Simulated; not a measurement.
# Cs6S12Ag18, a composed functional: a self-consistent calculation at fixed positions

Program: an electronic-structure code (development build), plane waves with its own PAW datasets. The cell is a slab in vacuum. It was generated, and needn't be a real material.

## Input

Lengths are in Å, energies in eV and positions fractional. Keys for the starting density, mixing and convergence are left out.

```yaml
crystal:
  lattice:
    - [4.335264, 0.0, 0.0]
    - [-2.521183, 8.18324, 0.0]
    - [0.0, 0.0, 34.714435]
  atoms:
    - { symbol: Cs, position: [0.193342, 0.327364, 0.029506] }
    - { symbol: Cs, position: [0.436245, 0.748086, 0.255167] }
    - { symbol: Cs, position: [0.506322, 0.186236, 0.487212] }
    - { symbol: Cs, position: [0.835559, 0.786294, 0.046396] }
    - { symbol: Cs, position: [0.097878, 0.224597, 0.270532] }
    - { symbol: Cs, position: [0.267003, 0.6571, 0.507883] }
    - { symbol: S, position: [0.226636, 0.548754, 0.107561] }
    - { symbol: S, position: [0.448303, 0.013231, 0.339827] }
    - { symbol: S, position: [0.706483, 0.450255, 0.569828] }
    - { symbol: S, position: [0.968492, 0.985093, 0.190574] }
    - { symbol: S, position: [0.144958, 0.377896, 0.417317] }
    - { symbol: S, position: [0.416027, 0.832291, 0.658735] }
    - { symbol: Ag, position: [0.702514, 0.395334, 0.118309] }
    - { symbol: Ag, position: [0.888672, 0.839916, 0.34424] }
    - { symbol: Ag, position: [0.127699, 0.258389, 0.57533] }
    - { symbol: Ag, position: [0.540663, 0.136247, 0.178858] }
    - { symbol: Ag, position: [0.718193, 0.555263, 0.416204] }
    - { symbol: Ag, position: [0.946644, 0.986211, 0.646005] }
    - { symbol: Ag, position: [0.842533, 0.691428, 0.16561] }
    - { symbol: Ag, position: [0.995042, 0.084947, 0.397962] }
    - { symbol: Ag, position: [0.225938, 0.526122, 0.627591] }
    - { symbol: Ag, position: [0.420556, 0.851478, 0.129916] }
    - { symbol: Ag, position: [0.632844, 0.302285, 0.365527] }
    - { symbol: Ag, position: [0.875226, 0.756589, 0.588723] }
    - { symbol: Ag, position: [0.253062, 0.426809, 0.171989] }
    - { symbol: Ag, position: [0.39745, 0.859702, 0.402828] }
    - { symbol: Ag, position: [0.644668, 0.308802, 0.632736] }
    - { symbol: Ag, position: [0.992794, 0.120302, 0.122605] }
    - { symbol: Ag, position: [0.258458, 0.541676, 0.350821] }
    - { symbol: Ag, position: [0.414795, 0.961569, 0.59471] }
    - { symbol: S, position: [0.743695, 0.439318, 0.208552] }
    - { symbol: S, position: [0.912814, 0.842848, 0.442859] }
    - { symbol: S, position: [0.141122, 0.272139, 0.673605] }
    - { symbol: S, position: [0.60236, 0.149752, 0.089649] }
    - { symbol: S, position: [0.688039, 0.529647, 0.315501] }
    - { symbol: S, position: [0.986623, 0.966659, 0.55482] }
kpoints:
  mp_grid: { grid: [4, 3, 1], shift: [0.5, 0.5, 0.0] }
magnetization:
  spin_polarized: false
scf:
  occupations: { method: gaussian, width: 0.0116 }
  lower_state_search: "off"
hamiltonian:
  pseudopotentials: { kind: paw }
  xc: { exchange: r2scan, correlation: pbesol }
basis:
  ecutwfc: 500
```

## Result

- Free energy: -182114.5634 eV per cell, -5058.7379 eV per atom (its zero depends on the PAW datasets)
- Energy extrapolated to zero smearing: -182114.5622 eV per cell
- Valence electrons: 468
- k-points at the start of the run: 6
- Spin: not polarised

Electrons near each atom are the smooth valence density's integral over a sphere (radii in Å: Cs 1.40, S 1.32, Ag 1.40). The spheres may overlap, only waves up to 11 Å⁻¹ are summed, and the values aren't ionic charges.

| Atom | Electrons |
|---|---|
| Cs 1 | 6.70 |
| Cs 2 | 6.71 |
| Cs 3 | 6.70 |
| Cs 4 | 6.68 |
| Cs 5 | 6.70 |
| Cs 6 | 6.71 |
| S 7 | 5.48 |
| S 8 | 5.39 |
| S 9 | 5.37 |
| S 10 | 5.38 |
| S 11 | 5.37 |
| S 12 | 5.30 |
| Ag 13 | 18.38 |
| Ag 14 | 18.06 |
| Ag 15 | 18.05 |
| Ag 16 | 18.11 |
| Ag 17 | 18.07 |
| Ag 18 | 18.15 |
| Ag 19 | 18.07 |
| Ag 20 | 18.11 |
| Ag 21 | 17.98 |
| Ag 22 | 18.02 |
| Ag 23 | 18.08 |
| Ag 24 | 18.44 |
| Ag 25 | 18.19 |
| Ag 26 | 18.12 |
| Ag 27 | 18.11 |
| Ag 28 | 18.36 |
| Ag 29 | 18.18 |
| Ag 30 | 18.29 |
| S 31 | 5.39 |
| S 32 | 5.38 |
| S 33 | 5.22 |
| S 34 | 5.73 |
| S 35 | 5.46 |
| S 36 | 5.75 |

Long-wave Fourier components of the smooth valence density, as its integral over the cell times exp(-iG·r), in electrons:

| h k l | d, Å | Re | Im |
|---|---|---|---|
| 0 0 1 | 34.714 | -122 | -136 |
| 0 0 2 | 17.357 | 7.47 | -124 |
| 0 0 3 | 11.572 | 20.6 | -22.2 |
| 0 0 4 | 8.679 | -216 | 13.9 |
| 0 1 0 | 8.183 | 3.78 | -11.9 |
| 0 1 1 | 7.965 | -6.37 | 0.06 |
| 0 1 -1 | 7.965 | -12.2 | -27.3 |
| 0 1 2 | 7.402 | -21.3 | -6.80 |
| 0 1 -2 | 7.402 | 34.5 | 14.0 |
| 0 0 5 | 6.943 | 103 | 64.8 |
| 0 1 3 | 6.681 | 1.89 | 6.77 |
| 0 1 -3 | 6.681 | 0.03 | 3.95 |
| 0 1 4 | 5.954 | -2.66 | 5.12 |
| 0 1 -4 | 5.954 | -13.9 | 6.83 |

This state isn't known to be the ground state.
